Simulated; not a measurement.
# Sr4S8F4Bi4, r2SCAN: a self-consistent calculation at fixed positions

Program: an electronic-structure code (development build), plane waves with its own PAW datasets. The cell is a crystal's, with a point defect. It was generated, and needn't be a real material.

## Input

Lengths are in Å, energies in eV and positions fractional. Keys for the starting density, mixing and convergence are left out.

```yaml
crystal:
  lattice:
    - [8.366664, -0.120192, -0.07982]
    - [-0.060096, 4.140802, -0.05156]
    - [-0.135159, -0.174612, 14.151163]
  atoms:
    - { symbol: Sr, position: [0.126772, 0.249431, 0.106527] }
    - { symbol: S, position: [0.630035, 0.246052, 0.101662] }
    - { symbol: Sr, position: [0.376314, 0.737449, 0.898105] }
    - { symbol: Sr, position: [0.870638, 0.758164, 0.898243] }
    - { symbol: F, position: [0.373969, 0.250578, 0.997873] }
    - { symbol: F, position: [0.867729, 0.250543, 0.003636] }
    - { symbol: F, position: [0.13235, 0.749623, 0.999273] }
    - { symbol: F, position: [0.623296, 0.745086, 0.996767] }
    - { symbol: Bi, position: [0.122969, 0.260362, 0.631442] }
    - { symbol: Bi, position: [0.626657, 0.251424, 0.631612] }
    - { symbol: Bi, position: [0.378777, 0.747621, 0.370453] }
    - { symbol: Bi, position: [0.871892, 0.741549, 0.372909] }
    - { symbol: S, position: [0.125456, 0.237471, 0.377378] }
    - { symbol: S, position: [0.628674, 0.245967, 0.37637] }
    - { symbol: S, position: [0.374599, 0.763547, 0.621756] }
    - { symbol: S, position: [0.874212, 0.739245, 0.621199] }
    - { symbol: S, position: [0.127802, 0.250711, 0.811932] }
    - { symbol: S, position: [0.629078, 0.241981, 0.809563] }
    - { symbol: S, position: [0.372778, 0.737553, 0.187361] }
    - { symbol: Sr, position: [0.874958, 0.741884, 0.188057] }
kpoints:
  mp_grid: { grid: [2, 4, 2], shift: [0.0, 0.0, 0.0] }
magnetization:
  spin_polarized: false
scf:
  occupations: { method: fermi_dirac, width: 0.0387 }
  lower_state_search: "off"
hamiltonian:
  pseudopotentials: { kind: paw }
  xc: r2scan
basis:
  ecutwfc: 500
```

## Result

- Free energy: -74364.4110 eV per cell, -3718.2205 eV per atom (its zero depends on the PAW datasets)
- Energy extrapolated to zero smearing: -74364.3830 eV per cell
- Valence electrons: 176
- k-points at the start of the run: 12
- Spin: not polarised

Electrons near each atom are the smooth valence density's integral over a sphere (radii in Å: Sr 1.40, S 1.32, F 0.96, Bi 1.40). The spheres may overlap, only waves up to 11 Å⁻¹ are summed, and the values aren't ionic charges.

| Atom | Electrons |
|---|---|
| Sr 1 | 8.00 |
| S 2 | 4.86 |
| Sr 3 | 7.99 |
| Sr 4 | 7.98 |
| F 5 | 6.72 |
| F 6 | 6.70 |
| F 7 | 6.73 |
| F 8 | 6.67 |
| Bi 9 | 12.57 |
| Bi 10 | 12.59 |
| Bi 11 | 12.58 |
| Bi 12 | 12.82 |
| S 13 | 5.16 |
| S 14 | 5.16 |
| S 15 | 5.20 |
| S 16 | 5.20 |
| S 17 | 5.30 |
| S 18 | 5.30 |
| S 19 | 5.16 |
| Sr 20 | 8.19 |

Long-wave Fourier components of the smooth valence density, as the integral over the cell of the density times exp(-iG·r), in electrons:

| h k l | d, Å | Re | Im |
|---|---|---|---|
| 0 0 1 | 14.146 | 9.15 | -0.88 |
| 1 0 0 | 8.363 | 3.72 | 0.90 |
| 1 0 -1 | 7.262 | 1.01 | 1.92 |
| 1 0 1 | 7.138 | 2.26 | -4.71 |
| 0 0 2 | 7.073 | 15.6 | 1.11 |
| 1 0 -2 | 5.454 | -0.47 | 2.60 |
| 1 0 2 | 5.349 | -2.05 | -5.51 |
| 0 0 3 | 4.715 | 43.8 | 2.84 |
| 2 0 0 | 4.181 | -2.59 | 4.91 |
| 1 0 -3 | 4.142 | -1.82 | 1.10 |
| 0 1 0 | 4.138 | -1.75 | 4.78 |
| 1 0 3 | 4.073 | -4.40 | -2.01 |
| 2 0 -1 | 4.032 | -23.7 | 2.28 |
| 0 1 -1 | 3.999 | -21.1 | 2.12 |

This state isn't known to be the ground state.
